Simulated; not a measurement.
# Mn2Ba2Ge2, r2SCAN with spin-orbit coupling: a self-consistent calculation at fixed positions

Program: an electronic-structure code (development build), plane waves with its own PAW datasets. The cell matches entry 1539729 of the Crystallography Open Database, at 1.048 times its volume per atom.

## Input

Lengths are in Å, energies in eV and positions fractional. Keys for the starting density, mixing and convergence are left out.

```yaml
crystal:
  lattice:
    - [4.592879, 0.0, 0.0]
    - [0.0, 4.592879, 0.0]
    - [0.0, 0.0, 8.031341]
  atoms:
    - { symbol: Mn, position: [0.0, 0.0, 0.0] }
    - { symbol: Mn, position: [0.5, 0.5, 0.0] }
    - { symbol: Ba, position: [0.0, 0.5, 0.168] }
    - { symbol: Ba, position: [0.5, 0.0, 0.832] }
    - { symbol: Ge, position: [0.0, 0.5, 0.688] }
    - { symbol: Ge, position: [0.5, 0.0, 0.312] }
kpoints:
  mp_grid: { grid: [4, 4, 3], shift: [0.0, 0.0, 0.0] }
magnetization:
  noncollinear: true
  spin_orbit: true
scf:
  occupations: { method: fermi_dirac }
hamiltonian:
  pseudopotentials: { kind: paw_fr }
  xc: r2scan
basis:
  ecutwfc: 500
```

## Result

- Free energy: -28298.2604 eV per cell, -4716.3767 eV per atom (its zero depends on the PAW datasets)
- Energy extrapolated to zero smearing: -28298.0684 eV per cell
- Valence electrons: 78
- k-points at the start of the run: 12
- Spin: spinor wavefunctions, with every site's spin moment under 0.01 μB

Electrons near each atom are the smooth valence density's integral over a sphere (radii in Å: Mn 1.40, Ba 1.40, Ge 1.40). The spheres may overlap, only waves up to 11 Å⁻¹ are summed, and the values aren't ionic charges.

| Atom | Electrons |
|---|---|
| Mn 1 | 14.45 |
| Mn 2 | 14.45 |
| Ba 3 | 7.67 |
| Ba 4 | 7.67 |
| Ge 5 | 12.46 |
| Ge 6 | 12.46 |

Long-wave Fourier components of the smooth valence density, as its integral over the cell times exp(-iG·r), in electrons:

| h k l | d, Å | Re | Im |
|---|---|---|---|
| 0 0 1 | 8.031 | 26.7 | 0.00 |
| 0 0 2 | 4.016 | 3.00 | 0.00 |
| 0 1 1 | 3.987 | 0.00 | -11.5 |
| 0 1 -1 | 3.987 | 0.00 | 11.5 |
| 1 0 1 | 3.987 | 0.00 | 11.5 |
| 1 0 -1 | 3.987 | 0.00 | -11.5 |
| 1 1 0 | 3.248 | -5.88 | 0.00 |
| 1 -1 0 | 3.248 | -5.88 | 0.00 |
| 0 1 2 | 3.023 | 0.00 | 19.4 |
| 0 1 -2 | 3.023 | 0.00 | -19.4 |
| 1 0 2 | 3.023 | 0.00 | -19.4 |
| 1 0 -2 | 3.023 | 0.00 | 19.4 |
| 1 1 1 | 3.011 | 24.8 | 0.00 |
| 1 1 -1 | 3.011 | 24.8 | 0.00 |

A later search on this cell and these settings reached a lower state, so the state above isn't the ground state.
